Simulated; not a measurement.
# Sm2Se6Yb2, r2SCAN +U: a self-consistent calculation at fixed positions

Program: an electronic-structure code (development build), plane waves with its own PAW datasets. The cell matches entry 1532904 of the Crystallography Open Database, at 0.983 times its volume per atom.

## Input

Lengths are in Å, energies in eV and positions fractional. Keys for the starting density, mixing and convergence are left out.

```yaml
crystal:
  lattice:
    - [1.97763852, 6.48275675, 0.0]
    - [1.97763852, -6.48275675, 0.0]
    - [0.0, 0.0, -9.80367815]
  atoms:
    - { symbol: Sm, position: [0.7494, 0.2506, 0.75], spin: 5.0 }
    - { symbol: Sm, position: [0.2506, 0.7494, 0.25], spin: -5.0 }
    - { symbol: Se, position: [0.35482, 0.64518, 0.93481] }
    - { symbol: Se, position: [0.64518, 0.35482, 0.43481] }
    - { symbol: Se, position: [0.64518, 0.35482, 0.06519] }
    - { symbol: Se, position: [0.35482, 0.64518, 0.56519] }
    - { symbol: Se, position: [0.09061, 0.90939, 0.75] }
    - { symbol: Se, position: [0.90939, 0.09061, 0.25] }
    - { symbol: Yb, position: [0.0, 0.0, 0.0], spin: 1.0 }
    - { symbol: Yb, position: [0.0, 0.0, 0.5], spin: -1.0 }
kpoints:
  mp_grid: { grid: [5, 5, 2], shift: [0.5, 0.5, 0.5] }
magnetization:
  spin_polarized: true
scf:
  occupations: { method: fermi_dirac }
hamiltonian:
  pseudopotentials: { kind: paw }
  xc: r2scan
  hubbard:
    projectors: all-electron-ortho-atomic
    sites:
      - { species: Sm, l: f, u_eff: 4.69 }
      - { species: Yb, l: f, u_eff: 3.27 }
basis:
  ecutwfc: 500
```

## Result

- Free energy: -77014.1177 eV per cell, -7701.4118 eV per atom (its zero depends on the PAW datasets)
- Energy extrapolated to zero smearing: -77014.0576 eV per cell
- Valence electrons: 176
- k-points at the start of the run: 25 (the crystal's symmetry wasn't imposed)
- Spin: collinear
- Total spin moment of the cell: about 0.0 μB

Electrons near each atom are the smooth valence density's integral over a sphere (radii in Å: Sm 1.40, Se 1.40, Yb 1.40). The spheres may overlap, only waves up to 11 Å⁻¹ are summed, and the values aren't ionic charges. The spin moments are the program's own, from other spheres that don't overlap.

| Atom | Electrons | Spin moment, μB |
|---|---|---|
| Sm 1 | 13.48 | 5.07 |
| Sm 2 | 13.48 | -5.07 |
| Se 3 | 15.18 | 0.00 |
| Se 4 | 15.18 | 0.00 |
| Se 5 | 15.18 | 0.03 |
| Se 6 | 15.18 | -0.03 |
| Se 7 | 15.27 | -0.03 |
| Se 8 | 15.27 | 0.03 |
| Yb 9 | 21.94 | 0.77 |
| Yb 10 | 21.94 | -0.77 |

Long-wave Fourier components of the smooth valence density, as its integral over the cell times exp(-iG·r), in electrons:

| h k l | d, Å | Re | Im |
|---|---|---|---|
| 1 -1 0 | 6.483 | 13.8 | 0.00 |
| 1 -1 1 | 5.407 | 4.12 | 0.00 |
| 1 -1 -1 | 5.407 | -4.12 | 0.00 |
| 0 0 2 | 4.902 | 26.1 | 0.00 |
| 1 -1 2 | 3.910 | 39.0 | 0.00 |
| 1 -1 -2 | 3.910 | 39.0 | 0.00 |
| 0 1 0 | 3.783 | 26.9 | 0.00 |
| 1 0 0 | 3.783 | 26.9 | 0.00 |
| 0 1 1 | 3.530 | -8.64 | 0.01 |
| 0 1 -1 | 3.530 | 8.63 | -0.01 |
| 1 0 1 | 3.530 | 8.64 | -0.01 |
| 1 0 -1 | 3.530 | -8.63 | 0.01 |
| 2 -2 0 | 3.241 | -2.79 | 0.00 |
| 2 -2 1 | 3.078 | 25.3 | 0.00 |

This state isn't known to be the ground state. An open f shell has many self-consistent states, and a run often ends in a higher one.
